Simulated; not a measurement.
# B2I6, a composed functional: a self-consistent calculation at fixed positions

Program: an electronic-structure code (development build), plane waves with its own PAW datasets. The cell matches entry 1511187 of the Crystallography Open Database, at 0.978 times its volume per atom.

## Input

Lengths are in Å, energies in eV and positions fractional. Keys for the starting density, mixing and convergence are left out.

```yaml
crystal:
  lattice:
    - [3.472642, 6.014789, 0.0]
    - [-3.472642, 6.014789, 0.0]
    - [0.0, 0.0, 7.208241]
  atoms:
    - { symbol: B, position: [0.6667, 0.6666, 0.25] }
    - { symbol: B, position: [0.3334, 0.3333, 0.75] }
    - { symbol: I, position: [0.35498, 0.96175, 0.25] }
    - { symbol: I, position: [0.03825, 0.31673, 0.75] }
    - { symbol: I, position: [0.68327, 0.35498, 0.25] }
    - { symbol: I, position: [0.64502, 0.03825, 0.75] }
    - { symbol: I, position: [0.96175, 0.68327, 0.25] }
    - { symbol: I, position: [0.31673, 0.64502, 0.75] }
kpoints:
  mp_grid: { grid: [3, 3, 3], shift: [0.0, 0.0, 0.0] }
magnetization:
  spin_polarized: false
scf:
  occupations: { method: gaussian, width: 0.1982 }
  lower_state_search: "off"
hamiltonian:
  pseudopotentials: { kind: paw }
  xc:
    exchange: { pbe: { weight: 1.0, kappa: 1.212, mu: 0.1619 } }
    correlation: { pbe: { weight: 1.0, beta: 0.0401 } }
basis:
  ecutwfc: 420
```

## Result

- Free energy: -45168.8673 eV per cell, -5646.1084 eV per atom (its zero depends on the PAW datasets)
- Energy extrapolated to zero smearing: -45168.8673 eV per cell
- Valence electrons: 108
- k-points at the start of the run: 10
- Spin: not polarised

Electrons near each atom are the smooth valence density's integral over a sphere (radii in Å: B 1.15, I 1.40). The spheres may overlap, only waves up to 11 Å⁻¹ are summed, and the values aren't ionic charges.

| Atom | Electrons |
|---|---|
| B 1 | 2.86 |
| B 2 | 2.86 |
| I 3 | 15.16 |
| I 4 | 15.16 |
| I 5 | 15.16 |
| I 6 | 15.16 |
| I 7 | 15.16 |
| I 8 | 15.16 |

Long-wave Fourier components of the smooth valence density, as its integral over the cell times exp(-iG·r), in electrons:

| h k l | d, Å | Re | Im |
|---|---|---|---|
| 1 0 0 | 6.015 | -3.80 | 0.00 |
| 0 1 0 | 6.015 | -3.80 | 0.00 |
| 1 1 0 | 6.015 | -3.80 | 0.00 |
| 0 1 1 | 4.618 | 13.1 | 0.00 |
| 0 1 -1 | 4.618 | -13.1 | 0.00 |
| 1 0 1 | 4.618 | 13.1 | 0.00 |
| 1 0 -1 | 4.618 | -13.1 | 0.00 |
| 1 1 1 | 4.618 | -13.1 | 0.00 |
| 1 1 -1 | 4.618 | 13.1 | 0.00 |
| 0 0 2 | 3.604 | -72.8 | 0.00 |
| 1 -1 0 | 3.473 | -29.4 | 0.00 |
| 1 2 0 | 3.473 | -29.4 | 0.00 |
| 2 1 0 | 3.473 | -29.4 | 0.00 |
| 1 -1 1 | 3.128 | -52.0 | 0.00 |

This state isn't known to be the ground state.
